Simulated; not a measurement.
# Ge2Ti2Gd2, PBE +U: a self-consistent calculation at fixed positions

Program: an electronic-structure code (development build), plane waves with its own PAW datasets. The cell matches entry 1522056 of the Crystallography Open Database, at 1.017 times its volume per atom.

## Input

Lengths are in Å, energies in eV and positions fractional. Keys for the starting density, mixing and convergence are left out.

```yaml
crystal:
  lattice:
    - [-2.04371976, 2.04371976, 7.76965442]
    - [2.04371976, -2.04371976, 7.76965442]
    - [2.04371976, 2.04371976, -7.76965442]
  atoms:
    - { symbol: Ge, position: [0.1268, 0.1268, 0.0] }
    - { symbol: Ge, position: [0.8732, 0.8732, 0.0] }
    - { symbol: Ti, position: [0.5, 0.0, 0.5], spin: 1.0 }
    - { symbol: Ti, position: [0.0, 0.5, 0.5], spin: -1.0 }
    - { symbol: Gd, position: [0.3251, 0.3251, 0.0], spin: 7.0 }
    - { symbol: Gd, position: [0.6749, 0.6749, 0.0], spin: -7.0 }
kpoints:
  mp_grid: { grid: [5, 5, 6], shift: [0.5, 0.5, 0.0] }
magnetization:
  spin_polarized: true
scf:
  occupations: { method: fermi_dirac }
hamiltonian:
  pseudopotentials: { kind: paw }
  xc: pbe
  hubbard:
    projectors: all-electron-ortho-atomic
    sites:
      - { species: Gd, l: f, u_eff: 4.18 }
      - { species: Ti, l: d, u_eff: 1.72 }
basis:
  ecutwfc: 420
```

## Result

- Free energy: -32254.6223 eV per cell, -5375.7704 eV per atom (its zero depends on the PAW datasets)
- Energy extrapolated to zero smearing: -32254.5850 eV per cell
- Valence electrons: 88
- k-points at the start of the run: 76
- Spin: collinear
- Total spin moment of the cell: about -18.2 μB

Electrons near each atom are the smooth valence density's integral over a sphere (radii in Å: Ge 1.40, Ti 1.40, Gd 1.40). The spheres may overlap, only waves up to 11 Å⁻¹ are summed, and the values aren't ionic charges. The spin moments are the program's own, from other spheres that don't overlap.

| Atom | Electrons | Spin moment, μB |
|---|---|---|
| Ge 1 | 13.16 | 0.10 |
| Ge 2 | 13.16 | 0.10 |
| Ti 3 | 10.76 | -1.16 |
| Ti 4 | 10.76 | -1.16 |
| Gd 5 | 15.73 | -7.25 |
| Gd 6 | 15.73 | -7.25 |

Long-wave Fourier components of the smooth valence density, as its integral over the cell times exp(-iG·r), in electrons:

| h k l | d, Å | Re | Im |
|---|---|---|---|
| 1 1 -1 | 7.770 | 2.27 | 0.00 |
| 0 1 0 | 3.953 | 4.00 | 0.00 |
| 0 1 -1 | 3.953 | 4.00 | 0.00 |
| 1 0 0 | 3.953 | 4.00 | 0.00 |
| 1 0 -1 | 3.953 | 4.00 | 0.00 |
| 2 2 -2 | 3.885 | -12.7 | 0.00 |
| 1 2 -2 | 3.209 | 6.83 | 0.00 |
| 1 2 -1 | 3.209 | 6.83 | 0.00 |
| 2 1 -2 | 3.209 | 6.83 | 0.00 |
| 2 1 -1 | 3.209 | 6.83 | 0.00 |
| 0 0 1 | 2.890 | 25.0 | 0.00 |
| 1 -1 0 | 2.890 | 25.0 | 0.00 |
| 0 2 -1 | 2.709 | -24.8 | 0.00 |
| 1 1 0 | 2.709 | -24.8 | 0.00 |

This state isn't known to be the ground state.
